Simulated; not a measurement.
# Nb5Ni4P4O, a composed functional: a self-consistent calculation at fixed positions

Program: an electronic-structure code (development build), plane waves with its own PAW datasets. The cell is a crystal's, with a point defect. It was generated, and needn't be a real material.

## Input

Lengths are in Å, energies in eV and positions fractional. Keys for the starting density, mixing and convergence are left out.

```yaml
crystal:
  lattice:
    - [-0.062994, -0.010192, 3.582194]
    - [5.109816, -5.159202, 1.716708]
    - [5.110998, 5.097391, -1.894205]
  atoms:
    - { symbol: Nb, position: [0.490396, 0.018877, 0.983139] }
    - { symbol: Nb, position: [0.114165, 0.086797, 0.332839] }
    - { symbol: Nb, position: [0.178698, 0.675439, 0.063833] }
    - { symbol: Nb, position: [0.864145, 0.928533, 0.666548] }
    - { symbol: Nb, position: [0.788778, 0.349305, 0.955062] }
    - { symbol: Ni, position: [0.387701, 0.677125, 0.476548] }
    - { symbol: Ni, position: [0.078713, 0.499857, 0.693483] }
    - { symbol: Ni, position: [0.608528, 0.300981, 0.535009] }
    - { symbol: Ni, position: [0.888557, 0.475264, 0.298239] }
    - { symbol: P, position: [0.199355, 0.204486, 0.683253] }
    - { symbol: P, position: [0.433985, 0.315653, 0.202546] }
    - { symbol: P, position: [0.768663, 0.807166, 0.329] }
    - { symbol: P, position: [0.569686, 0.67065, 0.800814] }
    - { symbol: O, position: [0.896722, 0.625359, 0.457458] }
kpoints:
  mp_grid: { grid: [5, 3, 3], shift: [0.5, 0.0, 0.0] }
magnetization:
  spin_polarized: false
scf:
  occupations: { method: fermi_dirac, width: 0.1325 }
  lower_state_search: "off"
hamiltonian:
  pseudopotentials: { kind: paw }
  xc:
    exchange: { pbe: { weight: 1.0, kappa: 0.613, mu: 0.2628 } }
    correlation: lyp
basis:
  ecutwfc: 420
```

## Result

- Free energy: -49890.5293 eV per cell, -3563.6092 eV per atom (its zero depends on the PAW datasets)
- Energy extrapolated to zero smearing: -49890.2695 eV per cell
- Valence electrons: 163
- k-points at the start of the run: 23
- Spin: not polarised

Electrons near each atom are the smooth valence density's integral over a sphere (radii in Å: Nb 1.40, Ni 1.38, P 1.39, O 0.95). The spheres may overlap, only waves up to 11 Å⁻¹ are summed, and the values aren't ionic charges.

| Atom | Electrons |
|---|---|
| Nb 1 | 11.39 |
| Nb 2 | 11.37 |
| Nb 3 | 11.34 |
| Nb 4 | 11.38 |
| Nb 5 | 11.49 |
| Ni 6 | 18.77 |
| Ni 7 | 18.39 |
| Ni 8 | 18.20 |
| Ni 9 | 19.34 |
| P 10 | 5.40 |
| P 11 | 5.29 |
| P 12 | 6.08 |
| P 13 | 5.11 |
| O 14 | 6.28 |

Long-wave Fourier components of the smooth valence density, as its integral over the cell times exp(-iG·r), in electrons:

| h k l | d, Å | Re | Im |
|---|---|---|---|
| 0 1 0 | 7.279 | -32.1 | -1.29 |
| 0 0 1 | 7.190 | -29.5 | -0.49 |
| 0 1 -1 | 5.123 | 13.7 | -4.86 |
| 0 1 1 | 5.108 | 16.9 | -0.53 |
| 0 2 0 | 3.639 | 10.4 | -4.65 |
| 0 0 2 | 3.595 | 13.5 | -0.37 |
| 1 0 -1 | 3.417 | 0.05 | -0.65 |
| 1 1 -1 | 3.386 | 9.21 | 1.05 |
| 1 0 0 | 3.374 | 10.4 | 5.88 |
| 1 1 0 | 3.343 | 1.39 | -0.88 |
| 0 2 -1 | 3.251 | 18.2 | 3.27 |
| 0 2 1 | 3.243 | -1.56 | 7.55 |
| 0 1 -2 | 3.227 | 5.97 | 2.74 |
| 0 1 2 | 3.220 | 3.91 | 5.02 |

This state isn't known to be the ground state.
